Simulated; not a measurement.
# Ba3P2O8, a composed functional: a self-consistent calculation at fixed positions

Program: an electronic-structure code (development build), plane waves with its own PAW datasets. The cell matches entry 1529460 of the Crystallography Open Database, at 1.019 times its volume per atom.

## Input

Lengths are in Å, energies in eV and positions fractional. Keys for the starting density, mixing and convergence are left out.

```yaml
crystal:
  lattice:
    - [2.81886626, 1.62747396, 7.04067942]
    - [-2.81886626, 1.62747396, 7.04067942]
    - [0.0, -3.25494792, 7.04067942]
  atoms:
    - { symbol: Ba, position: [0.0, 0.0, 0.0] }
    - { symbol: Ba, position: [0.2092, 0.2092, 0.2092] }
    - { symbol: Ba, position: [0.7908, 0.7908, 0.7908] }
    - { symbol: P, position: [0.4058, 0.4058, 0.4058] }
    - { symbol: P, position: [0.5942, 0.5942, 0.5942] }
    - { symbol: O, position: [0.33468, 0.33468, 0.33468] }
    - { symbol: O, position: [0.66532, 0.66532, 0.66532] }
    - { symbol: O, position: [0.28852, 0.7279, 0.28852] }
    - { symbol: O, position: [0.28852, 0.28852, 0.7279] }
    - { symbol: O, position: [0.7279, 0.28852, 0.28852] }
    - { symbol: O, position: [0.71148, 0.2721, 0.71148] }
    - { symbol: O, position: [0.2721, 0.71148, 0.71148] }
    - { symbol: O, position: [0.71148, 0.71148, 0.2721] }
kpoints:
  mp_grid: { grid: [4, 4, 4], shift: [0.5, 0.5, 0.5] }
magnetization:
  spin_polarized: false
scf:
  occupations: { method: fermi_dirac }
  lower_state_search: "off"
hamiltonian:
  pseudopotentials: { kind: paw }
  xc: { exchange: { pbe: 0.87, rpw86: 0.13 }, correlation: pbe }
basis:
  ecutwfc: 420
```

## Result

- Free energy: -23947.8311 eV per cell, -1842.1409 eV per atom (its zero depends on the PAW datasets)
- Energy extrapolated to zero smearing: -23947.8311 eV per cell
- Valence electrons: 88
- k-points at the start of the run: 10
- Spin: not polarised

Electrons near each atom are the smooth valence density's integral over a sphere (radii in Å: Ba 1.40, P 1.39, O 0.95). The spheres may overlap, only waves up to 11 Å⁻¹ are summed, and the values aren't ionic charges.

| Atom | Electrons |
|---|---|
| Ba 1 | 7.35 |
| Ba 2 | 7.37 |
| Ba 3 | 7.37 |
| P 4 | 9.79 |
| P 5 | 9.79 |
| O 6 | 5.91 |
| O 7 | 5.91 |
| O 8 | 5.88 |
| O 9 | 5.88 |
| O 10 | 5.88 |
| O 11 | 5.88 |
| O 12 | 5.88 |
| O 13 | 5.88 |

Long-wave Fourier components of the smooth valence density, as its integral over the cell times exp(-iG·r), in electrons:

| h k l | d, Å | Re | Im |
|---|---|---|---|
| 1 1 1 | 7.041 | -1.71 | 0.00 |
| 0 1 0 | 4.757 | -8.02 | 0.00 |
| 1 0 0 | 4.757 | -8.02 | 0.00 |
| 0 0 1 | 4.757 | -8.02 | 0.00 |
| 0 1 1 | 4.432 | 4.55 | 0.00 |
| 1 0 1 | 4.432 | 4.55 | 0.00 |
| 1 1 0 | 4.432 | 4.55 | 0.00 |
| 1 1 2 | 3.585 | -5.88 | 0.00 |
| 1 2 1 | 3.585 | -5.88 | 0.00 |
| 2 1 1 | 3.585 | -5.88 | 0.00 |
| 2 2 2 | 3.520 | -12.7 | 0.00 |
| 1 2 2 | 3.195 | 8.96 | 0.00 |
| 2 1 2 | 3.195 | 8.96 | 0.00 |
| 2 2 1 | 3.195 | 8.96 | 0.00 |

This state isn't known to be the ground state.
